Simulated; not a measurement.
# La4Pd4Ge4, PBE: a self-consistent calculation at fixed positions

Program: an electronic-structure code (development build), plane waves with its own PAW datasets. The cell is a known structure type with other elements put in, at an estimated volume. It was generated, and needn't be a real material.

## Input

Lengths are in Å, energies in eV and positions fractional. Keys for the starting density, mixing and convergence are left out.

```yaml
crystal:
  lattice:
    - [6.183924, 0.0, 0.0]
    - [0.0, 6.138903, 0.0]
    - [-2.472119, 0.0, 7.019949]
  atoms:
    - { symbol: La, position: [0.31761, 0.13482, 0.11322] }
    - { symbol: La, position: [0.18239, 0.63482, 0.38678] }
    - { symbol: La, position: [0.68239, 0.86518, 0.88678] }
    - { symbol: La, position: [0.81761, 0.36518, 0.61322] }
    - { symbol: Pd, position: [0.92589, 0.10156, 0.314] }
    - { symbol: Pd, position: [0.57411, 0.60156, 0.186] }
    - { symbol: Pd, position: [0.07411, 0.89844, 0.686] }
    - { symbol: Pd, position: [0.42589, 0.39844, 0.814] }
    - { symbol: Ge, position: [0.31759, 0.13233, 0.55401] }
    - { symbol: Ge, position: [0.18241, 0.63233, 0.94599] }
    - { symbol: Ge, position: [0.68241, 0.86767, 0.44599] }
    - { symbol: Ge, position: [0.81759, 0.36767, 0.05401] }
kpoints:
  mp_grid: { grid: [3, 3, 3], shift: [0.0, 0.0, 0.0] }
magnetization:
  spin_polarized: false
scf:
  occupations: { method: fermi_dirac, width: 0.0166 }
  lower_state_search: "off"
hamiltonian:
  pseudopotentials: { kind: paw }
  xc: pbe
basis:
  ecutwfc: 420
```

## Result

- Free energy: -70081.7292 eV per cell, -5840.1441 eV per atom (its zero depends on the PAW datasets)
- Energy extrapolated to zero smearing: -70081.7220 eV per cell
- Valence electrons: 172
- k-points at the start of the run: 10
- Spin: not polarised

Electrons near each atom are the smooth valence density's integral over a sphere (radii in Å: La 1.40, Pd 1.40, Ge 1.40). The spheres may overlap, only waves up to 11 Å⁻¹ are summed, and the values aren't ionic charges.

| Atom | Electrons |
|---|---|
| La 1 | 8.21 |
| La 2 | 8.21 |
| La 3 | 8.21 |
| La 4 | 8.21 |
| Pd 5 | 17.49 |
| Pd 6 | 17.49 |
| Pd 7 | 17.49 |
| Pd 8 | 17.49 |
| Ge 9 | 13.14 |
| Ge 10 | 13.14 |
| Ge 11 | 13.14 |
| Ge 12 | 13.14 |

Long-wave Fourier components of the smooth valence density, as its integral over the cell times exp(-iG·r), in electrons:

| h k l | d, Å | Re | Im |
|---|---|---|---|
| 1 0 -1 | 5.467 | -34.7 | 0.00 |
| 0 1 1 | 4.621 | -34.8 | 0.00 |
| 0 1 -1 | 4.621 | -34.8 | 0.00 |
| 1 1 0 | 4.229 | 21.7 | 0.00 |
| 1 -1 0 | 4.229 | 21.7 | 0.00 |
| 1 1 -1 | 4.083 | 37.4 | 0.00 |
| 1 -1 -1 | 4.083 | -37.4 | 0.00 |
| 1 0 1 | 3.895 | 13.3 | 0.00 |
| 0 0 2 | 3.510 | -0.47 | 0.00 |
| 1 1 1 | 3.289 | -13.7 | 0.00 |
| 1 -1 1 | 3.289 | 13.7 | 0.00 |
| 1 1 -2 | 3.091 | 4.71 | 0.00 |
| 1 -1 -2 | 3.091 | 4.71 | 0.00 |
| 0 2 0 | 3.070 | 7.93 | 0.00 |

This state isn't known to be the ground state.
